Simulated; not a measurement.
# Pd2NdAu3, r2SCAN: a self-consistent calculation at fixed positions

Program: an electronic-structure code (development build), plane waves with its own PAW datasets. The cell is a known structure type with other elements put in, then strained and with its atoms displaced. It was generated, and needn't be a real material.

## Input

Lengths are in Å, energies in eV and positions fractional. Keys for the starting density, mixing and convergence are left out.

```yaml
crystal:
  lattice:
    - [5.905858, 0.015371, -0.015191]
    - [-2.939617, 5.054437, -0.059045]
    - [-0.011657, -0.059047, 4.465434]
  atoms:
    - { symbol: Pd, position: [0.381598, 0.655114, 0.973091], spin: 1.0 }
    - { symbol: Pd, position: [0.698001, 0.365518, 0.015523], spin: 1.0 }
    - { symbol: Nd, position: [0.975651, 0.012456, 0.99586], spin: 3.0 }
    - { symbol: Au, position: [0.55227, 0.978548, 0.556338] }
    - { symbol: Au, position: [0.502602, 0.446642, 0.525376] }
    - { symbol: Au, position: [0.975539, 0.476836, 0.505438] }
kpoints:
  mp_grid: { grid: [4, 4, 4], shift: [0.0, 0.0, 0.0] }
magnetization:
  spin_polarized: true
scf:
  occupations: { method: fermi_dirac }
hamiltonian:
  pseudopotentials: { kind: paw }
  xc: r2scan
basis:
  ecutwfc: 500
```

## Result

- Free energy: -60809.4340 eV per cell, -10134.9057 eV per atom (its zero depends on the PAW datasets)
- Energy extrapolated to zero smearing: -60809.3692 eV per cell
- Valence electrons: 107
- k-points at the start of the run: 36
- Spin: collinear
- Total spin moment of the cell: about 3.6 μB

Electrons near each atom are the smooth valence density's integral over a sphere (radii in Å: Pd 1.40, Nd 1.40, Au 1.40). The spheres may overlap, only waves up to 11 Å⁻¹ are summed, and the values aren't ionic charges. The spin moments are the program's own, from other spheres that don't overlap.

| Atom | Electrons | Spin moment, μB |
|---|---|---|
| Pd 1 | 17.31 | -0.02 |
| Pd 2 | 17.37 | -0.02 |
| Nd 3 | 11.43 | 3.50 |
| Au 4 | 17.90 | 0.00 |
| Au 5 | 17.92 | 0.00 |
| Au 6 | 17.89 | 0.00 |

Long-wave Fourier components of the smooth valence density, as its integral over the cell times exp(-iG·r), in electrons:

| h k l | d, Å | Re | Im |
|---|---|---|---|
| 1 0 0 | 5.112 | -21.4 | 13.6 |
| 1 -1 0 | 5.090 | -15.2 | 5.78 |
| 0 1 0 | 5.061 | -23.7 | -4.98 |
| 0 0 1 | 4.464 | -5.60 | 9.46 |
| 1 0 -1 | 3.393 | 4.57 | 5.46 |
| 0 1 -1 | 3.393 | 7.44 | 2.87 |
| 1 -1 1 | 3.371 | 6.40 | 0.17 |
| 1 -1 -1 | 3.341 | 15.4 | 4.18 |
| 1 0 1 | 3.333 | 6.53 | -8.17 |
| 0 1 1 | 3.305 | 2.17 | 6.56 |
| 2 -1 0 | 2.953 | 12.1 | -13.0 |
| 1 1 0 | 2.936 | 16.6 | -4.15 |
| 1 -2 0 | 2.923 | 20.5 | 11.6 |
| 2 0 0 | 2.556 | 25.2 | 2.15 |

This state isn't known to be the ground state. An open f shell has many self-consistent states, and a run often ends in a higher one.
